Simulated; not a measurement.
# ReSi2Ru2, PBE: a self-consistent calculation at fixed positions

Program: an electronic-structure code (development build), plane waves with its own PAW datasets. The cell is a known structure type with other elements put in, then strained and with its atoms displaced. It was generated, and needn't be a real material.

## Input

Lengths are in Å, energies in eV and positions fractional. Keys for the starting density, mixing and convergence are left out.

```yaml
crystal:
  lattice:
    - [-0.113997, 4.12971, -0.021184]
    - [3.954289, -0.113997, -0.008793]
    - [1.930402, 2.032567, -4.58413]
  atoms:
    - { symbol: Re, position: [0.987811, 0.034926, 0.000377] }
    - { symbol: Si, position: [0.367317, 0.378398, 0.27022] }
    - { symbol: Si, position: [0.629102, 0.679491, 0.792522] }
    - { symbol: Ru, position: [0.789537, 0.237366, 0.467882] }
    - { symbol: Ru, position: [0.229127, 0.815574, 0.474204] }
kpoints:
  mp_grid: { grid: [5, 5, 4], shift: [0.0, 0.0, 0.0] }
magnetization:
  spin_polarized: false
scf:
  occupations: { method: cold, width: 0.0425 }
  lower_state_search: "off"
hamiltonian:
  pseudopotentials: { kind: paw }
  xc: pbe
basis:
  ecutwfc: 420
```

## Result

- Free energy: -23893.6711 eV per cell, -4778.7342 eV per atom (its zero depends on the PAW datasets)
- Energy extrapolated to zero smearing: -23893.6716 eV per cell
- Valence electrons: 55
- k-points at the start of the run: 51
- Spin: not polarised

Electrons near each atom are the smooth valence density's integral over a sphere (radii in Å: Re 1.40, Si 1.40, Ru 1.40). The spheres may overlap, only waves up to 11 Å⁻¹ are summed, and the values aren't ionic charges.

| Atom | Electrons |
|---|---|
| Re 1 | 13.20 |
| Si 2 | 4.96 |
| Si 3 | 4.10 |
| Ru 4 | 15.75 |
| Ru 5 | 15.73 |

Long-wave Fourier components of the smooth valence density, as its integral over the cell times exp(-iG·r), in electrons:

| h k l | d, Å | Re | Im |
|---|---|---|---|
| 0 0 1 | 4.569 | -13.4 | -4.75 |
| 1 0 1 | 3.775 | 3.31 | 0.81 |
| 1 0 0 | 3.744 | 11.9 | 0.47 |
| 0 1 1 | 3.632 | 0.86 | -1.14 |
| 0 1 0 | 3.619 | 13.0 | -2.69 |
| 1 -1 0 | 2.937 | -7.46 | 0.89 |
| 1 1 1 | 2.776 | -8.95 | -0.92 |
| 1 -1 1 | 2.475 | 19.8 | 5.91 |
| 1 -1 -1 | 2.466 | 20.2 | 0.93 |
| 1 0 2 | 2.463 | 9.19 | 0.98 |
| 1 0 -1 | 2.438 | 3.83 | 1.41 |
| 0 1 2 | 2.418 | 10.7 | -0.74 |
| 0 1 -1 | 2.406 | 3.50 | -0.14 |
| 1 1 2 | 2.383 | 21.1 | 0.98 |

This state isn't known to be the ground state.
